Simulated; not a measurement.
# O4In2Ag2, a composed functional: a self-consistent calculation at fixed positions

Program: an electronic-structure code (development build), plane waves with its own PAW datasets. The cell matches entry 1509396 of the Crystallography Open Database, at 1.044 times its volume per atom.

## Input

Lengths are in Å, energies in eV and positions fractional. Keys for the starting density, mixing and convergence are left out.

```yaml
crystal:
  lattice:
    - [3.401202, 0.0, 0.0]
    - [-1.700601, 2.94552411, 0.0]
    - [0.0, 0.0, 12.87648617]
  atoms:
    - { symbol: O, position: [0.3333, 0.6667, 0.0851] }
    - { symbol: O, position: [0.6666, 0.3333, 0.5851] }
    - { symbol: O, position: [0.3333, 0.6667, 0.4149] }
    - { symbol: O, position: [0.6667, 0.3334, 0.9149] }
    - { symbol: In, position: [0.0, 0.0, 0.0] }
    - { symbol: In, position: [0.0, 0.0, 0.5] }
    - { symbol: Ag, position: [0.3333, 0.6667, 0.25] }
    - { symbol: Ag, position: [0.6666, 0.3333, 0.75] }
kpoints:
  mp_grid: { grid: [6, 6, 2], shift: [0.0, 0.0, 0.5] }
magnetization:
  spin_polarized: false
scf:
  occupations: { method: cold, width: 0.1475 }
  lower_state_search: "off"
hamiltonian:
  pseudopotentials: { kind: paw }
  xc: { exchange: rpbe, correlation: lyp }
basis:
  ecutwfc: 420
```

## Result

- Free energy: -28675.3186 eV per cell, -3584.4148 eV per atom (its zero depends on the PAW datasets)
- Energy extrapolated to zero smearing: -28675.3186 eV per cell
- Valence electrons: 88
- k-points at the start of the run: 36
- Spin: not polarised

Electrons near each atom are the smooth valence density's integral over a sphere (radii in Å: O 0.95, In 1.40, Ag 1.40). The spheres may overlap, only waves up to 11 Å⁻¹ are summed, and the values aren't ionic charges.

| Atom | Electrons |
|---|---|
| O 1 | 5.64 |
| O 2 | 5.64 |
| O 3 | 5.64 |
| O 4 | 5.64 |
| In 5 | 11.43 |
| In 6 | 11.43 |
| Ag 7 | 18.01 |
| Ag 8 | 18.01 |

Long-wave Fourier components of the smooth valence density, as the integral over the cell of the density times exp(-iG·r), in electrons:

| h k l | d, Å | Re | Im |
|---|---|---|---|
| 0 0 2 | 6.438 | -1.08 | 0.00 |
| 0 0 4 | 3.219 | 32.4 | 0.00 |
| 1 0 0 | 2.946 | -6.58 | -0.01 |
| 1 -1 0 | 2.946 | -6.58 | -0.01 |
| 0 1 0 | 2.946 | -6.57 | 0.00 |
| 1 0 1 | 2.871 | -28.8 | -0.01 |
| 1 0 -1 | 2.871 | 28.9 | 0.01 |
| 1 -1 1 | 2.871 | 28.9 | 0.01 |
| 1 -1 -1 | 2.871 | -28.9 | -0.01 |
| 0 1 1 | 2.871 | 28.9 | 0.00 |
| 0 1 -1 | 2.871 | -28.9 | 0.00 |
| 1 0 2 | 2.679 | 21.2 | 0.01 |
| 1 0 -2 | 2.679 | 21.2 | 0.00 |
| 1 -1 2 | 2.679 | 21.2 | 0.00 |

This state isn't known to be the ground state.
